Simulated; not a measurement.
# Cl4Se4Au6, r2SCAN: a self-consistent calculation at fixed positions

Program: an electronic-structure code (development build), plane waves with its own PAW datasets. The cell is a known structure type with other elements put in, at an estimated volume. It was generated, and needn't be a real material.

## Input

Lengths are in Å, energies in eV and positions fractional. Keys for the starting density, mixing and convergence are left out.

```yaml
crystal:
  lattice:
    - [-4.393431, 4.393431, 4.393431]
    - [4.393431, -4.393431, 4.393431]
    - [4.393431, 4.393431, -4.393431]
  atoms:
    - { symbol: Cl, position: [0.05, 0.05, 0.05] }
    - { symbol: Cl, position: [0.5, 0.0, 0.45] }
    - { symbol: Cl, position: [0.45, 0.5, 0.0] }
    - { symbol: Cl, position: [0.0, 0.45, 0.5] }
    - { symbol: Se, position: [0.56, 0.56, 0.56] }
    - { symbol: Se, position: [0.5, 0.0, 0.94] }
    - { symbol: Se, position: [0.94, 0.5, 0.0] }
    - { symbol: Se, position: [0.0, 0.94, 0.5] }
    - { symbol: Au, position: [0.25, 0.562, 0.312] }
    - { symbol: Au, position: [0.75, 0.938, 0.188] }
    - { symbol: Au, position: [0.312, 0.25, 0.562] }
    - { symbol: Au, position: [0.188, 0.75, 0.938] }
    - { symbol: Au, position: [0.562, 0.312, 0.25] }
    - { symbol: Au, position: [0.938, 0.188, 0.75] }
kpoints:
  mp_grid: { grid: [3, 3, 3], shift: [0.5, 0.5, 0.5] }
magnetization:
  spin_polarized: false
scf:
  occupations: { method: fermi_dirac }
  lower_state_search: "off"
hamiltonian:
  pseudopotentials: { kind: paw }
  xc: r2scan
basis:
  ecutwfc: 500
```

## Result

- Free energy: -105227.3126 eV per cell, -7516.2366 eV per atom (its zero depends on the PAW datasets)
- Energy extrapolated to zero smearing: -105227.1133 eV per cell
- Valence electrons: 206
- k-points at the start of the run: 4
- Spin: not polarised

Electrons near each atom are the smooth valence density's integral over a sphere (radii in Å: Cl 1.28, Se 1.40, Au 1.40). The spheres may overlap, only waves up to 11 Å⁻¹ are summed, and the values aren't ionic charges.

| Atom | Electrons |
|---|---|
| Cl 1 | 6.07 |
| Cl 2 | 6.07 |
| Cl 3 | 6.07 |
| Cl 4 | 6.07 |
| Se 5 | 15.10 |
| Se 6 | 15.10 |
| Se 7 | 15.10 |
| Se 8 | 15.10 |
| Au 9 | 17.74 |
| Au 10 | 17.74 |
| Au 11 | 17.74 |
| Au 12 | 17.74 |
| Au 13 | 17.74 |
| Au 14 | 17.74 |

Long-wave Fourier components of the smooth valence density, as its integral over the cell times exp(-iG·r), in electrons:

| h k l | d, Å | Re | Im |
|---|---|---|---|
| 0 0 1 | 6.213 | 0.00 | -11.3 |
| 0 1 0 | 6.213 | 0.00 | -11.3 |
| 0 1 -1 | 6.213 | 0.00 | 11.3 |
| 1 0 0 | 6.213 | 0.00 | -11.3 |
| 1 0 -1 | 6.213 | 0.00 | -11.3 |
| 1 -1 0 | 6.213 | 0.00 | 11.3 |
| 1 1 -1 | 4.393 | -50.7 | 0.00 |
| 1 -1 1 | 4.393 | -50.7 | 0.00 |
| 1 -1 -1 | 4.393 | -50.7 | 0.00 |
| 0 1 1 | 3.587 | 14.6 | 24.2 |
| 0 1 -2 | 3.587 | 14.6 | 24.2 |
| 0 2 -1 | 3.587 | -14.6 | 24.2 |
| 1 0 1 | 3.587 | 14.6 | 24.2 |
| 1 0 -2 | 3.587 | -14.6 | -24.2 |

This state isn't known to be the ground state.
